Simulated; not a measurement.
# S4Mo2, r2SCAN: a self-consistent calculation at fixed positions

Program: an electronic-structure code (development build), plane waves with its own PAW datasets. The cell is a crystal's, with a point defect. It was generated, and needn't be a real material.

## Input

Lengths are in Å, energies in eV and positions fractional. Keys for the starting density, mixing and convergence are left out.

```yaml
crystal:
  lattice:
    - [-0.069415, 3.159245, 0.007479]
    - [5.76023, -0.127612, 0.04436]
    - [-2.671446, 1.623606, -5.762658]
  atoms:
    - { symbol: S, position: [0.372451, 0.979138, 0.268088] }
    - { symbol: S, position: [0.629923, 0.020282, 0.7278] }
    - { symbol: S, position: [0.902617, 0.433868, 0.205483] }
    - { symbol: S, position: [0.106613, 0.560182, 0.792124] }
    - { symbol: Mo, position: [0.268845, 0.695124, 0.492253] }
    - { symbol: Mo, position: [0.741287, 0.305764, 0.514376] }
kpoints:
  mp_grid: { grid: [6, 4, 3], shift: [0.5, 0.0, 0.0] }
magnetization:
  spin_polarized: false
scf:
  occupations: { method: fermi_dirac }
  lower_state_search: "off"
hamiltonian:
  pseudopotentials: { kind: paw }
  xc: r2scan
basis:
  ecutwfc: 500
```

## Result

- Free energy: -13562.9600 eV per cell, -2260.4933 eV per atom (its zero depends on the PAW datasets)
- Energy extrapolated to zero smearing: -13562.9267 eV per cell
- Valence electrons: 52
- k-points at the start of the run: 36
- Spin: not polarised

Electrons near each atom are the smooth valence density's integral over a sphere (radii in Å: S 1.32, Mo 1.40). The spheres may overlap, only waves up to 11 Å⁻¹ are summed, and the values aren't ionic charges.

| Atom | Electrons |
|---|---|
| S 1 | 5.40 |
| S 2 | 5.45 |
| S 3 | 5.51 |
| S 4 | 5.58 |
| Mo 5 | 12.96 |
| Mo 6 | 12.98 |

Long-wave Fourier components of the smooth valence density, as its integral over the cell times exp(-iG·r), in electrons:

| h k l | d, Å | Re | Im |
|---|---|---|---|
| 0 0 1 | 5.746 | -21.8 | 0.48 |
| 0 1 0 | 5.217 | -6.97 | -0.12 |
| 0 1 -1 | 5.075 | 4.98 | 0.15 |
| 0 1 1 | 3.240 | 3.19 | -0.25 |
| 0 1 -2 | 3.139 | -3.02 | 0.01 |
| 1 0 0 | 3.048 | -0.81 | -0.05 |
| 1 0 1 | 3.040 | 1.09 | -0.12 |
| 0 2 -1 | 2.876 | 7.61 | 0.11 |
| 0 0 2 | 2.873 | 5.71 | -0.79 |
| 1 -1 1 | 2.820 | 8.67 | -0.60 |
| 1 1 0 | 2.718 | 8.53 | -0.42 |
| 0 2 0 | 2.608 | -3.26 | 0.17 |
| 1 -1 0 | 2.554 | -18.1 | 0.54 |
| 0 2 -2 | 2.537 | -17.3 | -0.39 |

This state isn't known to be the ground state.
